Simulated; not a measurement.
# Sr8Sn4S16, r2SCAN: a self-consistent calculation at fixed positions

Program: an electronic-structure code (development build), plane waves with its own PAW datasets. The cell is a slab in vacuum. It was generated, and needn't be a real material.

## Input

Lengths are in Å, energies in eV and positions fractional. Keys for the starting density, mixing and convergence are left out.

```yaml
crystal:
  lattice:
    - [6.304179, 0.0, 0.0]
    - [-2.348642, -6.030689, 0.0]
    - [0.0, 0.0, 29.021435]
  atoms:
    - { symbol: Sr, position: [0.222135, 0.211049, 0.048968] }
    - { symbol: Sr, position: [0.252858, 0.207984, 0.390942] }
    - { symbol: Sr, position: [0.259237, 0.239077, 0.224124] }
    - { symbol: Sr, position: [0.296274, 0.168749, 0.563823] }
    - { symbol: Sr, position: [0.900313, 0.4593, 0.307981] }
    - { symbol: Sr, position: [0.931879, 0.475705, 0.646997] }
    - { symbol: Sr, position: [0.485977, 0.819915, 0.131509] }
    - { symbol: Sr, position: [0.578142, 0.837087, 0.475351] }
    - { symbol: Sn, position: [0.486754, 0.912852, 0.301024] }
    - { symbol: Sn, position: [0.596123, 0.91208, 0.645757] }
    - { symbol: Sn, position: [0.904723, 0.455766, 0.128027] }
    - { symbol: Sn, position: [0.969866, 0.450437, 0.47495] }
    - { symbol: S, position: [0.641704, 0.087849, 0.032048] }
    - { symbol: S, position: [0.714349, 0.10256, 0.365848] }
    - { symbol: S, position: [0.094902, 0.635411, 0.069672] }
    - { symbol: S, position: [0.161725, 0.61329, 0.410866] }
    - { symbol: S, position: [0.694007, 0.099551, 0.245472] }
    - { symbol: S, position: [0.72174, 0.087534, 0.572172] }
    - { symbol: S, position: [0.139801, 0.686071, 0.202529] }
    - { symbol: S, position: [0.15173, 0.626349, 0.540688] }
    - { symbol: S, position: [0.393094, 0.488982, 0.307505] }
    - { symbol: S, position: [0.462029, 0.515815, 0.64555] }
    - { symbol: S, position: [0.544444, 0.400493, 0.130635] }
    - { symbol: S, position: [0.58511, 0.407921, 0.470351] }
    - { symbol: S, position: [0.110546, 0.966605, 0.305976] }
    - { symbol: S, position: [0.161098, 0.936824, 0.643568] }
    - { symbol: S, position: [0.968455, 0.086316, 0.135033] }
    - { symbol: S, position: [0.029238, 0.109502, 0.471661] }
kpoints:
  mp_grid: { grid: [3, 3, 1], shift: [0.0, 0.5, 0.0] }
magnetization:
  spin_polarized: false
scf:
  occupations: { method: fermi_dirac }
  lower_state_search: "off"
hamiltonian:
  pseudopotentials: { kind: paw }
  xc: r2scan
basis:
  ecutwfc: 500
```

## Result

- Free energy: -67125.3943 eV per cell, -2397.3355 eV per atom (its zero depends on the PAW datasets)
- Energy extrapolated to zero smearing: -67125.1926 eV per cell
- Valence electrons: 232
- k-points at the start of the run: 5
- Spin: not polarised

Electrons near each atom are the smooth valence density's integral over a sphere (radii in Å: Sr 1.40, Sn 1.40, S 1.32). The spheres may overlap, only waves up to 11 Å⁻¹ are summed, and the values aren't ionic charges.

| Atom | Electrons |
|---|---|
| Sr 1 | 7.94 |
| Sr 2 | 8.07 |
| Sr 3 | 7.99 |
| Sr 4 | 8.01 |
| Sr 5 | 8.03 |
| Sr 6 | 7.96 |
| Sr 7 | 8.03 |
| Sr 8 | 8.02 |
| Sn 9 | 12.47 |
| Sn 10 | 12.21 |
| Sn 11 | 12.60 |
| Sn 12 | 12.62 |
| S 13 | 5.07 |
| S 14 | 5.38 |
| S 15 | 5.52 |
| S 16 | 5.46 |
| S 17 | 5.55 |
| S 18 | 5.35 |
| S 19 | 5.23 |
| S 20 | 5.38 |
| S 21 | 5.34 |
| S 22 | 5.32 |
| S 23 | 5.56 |
| S 24 | 5.42 |
| S 25 | 5.35 |
| S 26 | 5.27 |
| S 27 | 5.32 |
| S 28 | 5.51 |

Long-wave Fourier components of the smooth valence density, as the integral over the cell of the density times exp(-iG·r), in electrons:

| h k l | d, Å | Re | Im |
|---|---|---|---|
| 0 0 1 | 29.021 | -57.4 | -71.3 |
| 0 0 2 | 14.511 | 11.0 | -47.7 |
| 0 0 3 | 9.674 | 7.52 | -4.57 |
| 0 0 4 | 7.255 | -23.1 | -9.72 |
| 0 1 0 | 6.031 | 1.69 | -17.7 |
| 0 1 1 | 5.905 | -15.0 | 2.96 |
| 0 1 -1 | 5.905 | 10.6 | -3.83 |
| 1 0 0 | 5.874 | 1.49 | -9.46 |
| 0 0 5 | 5.804 | -30.6 | -28.3 |
| 1 0 1 | 5.758 | -7.78 | -3.09 |
| 1 0 -1 | 5.758 | 11.9 | 5.85 |
| 0 1 2 | 5.569 | -5.43 | -8.01 |
| 0 1 -2 | 5.569 | -12.6 | -13.4 |
| 1 0 2 | 5.445 | 18.2 | -1.18 |

This state isn't known to be the ground state.
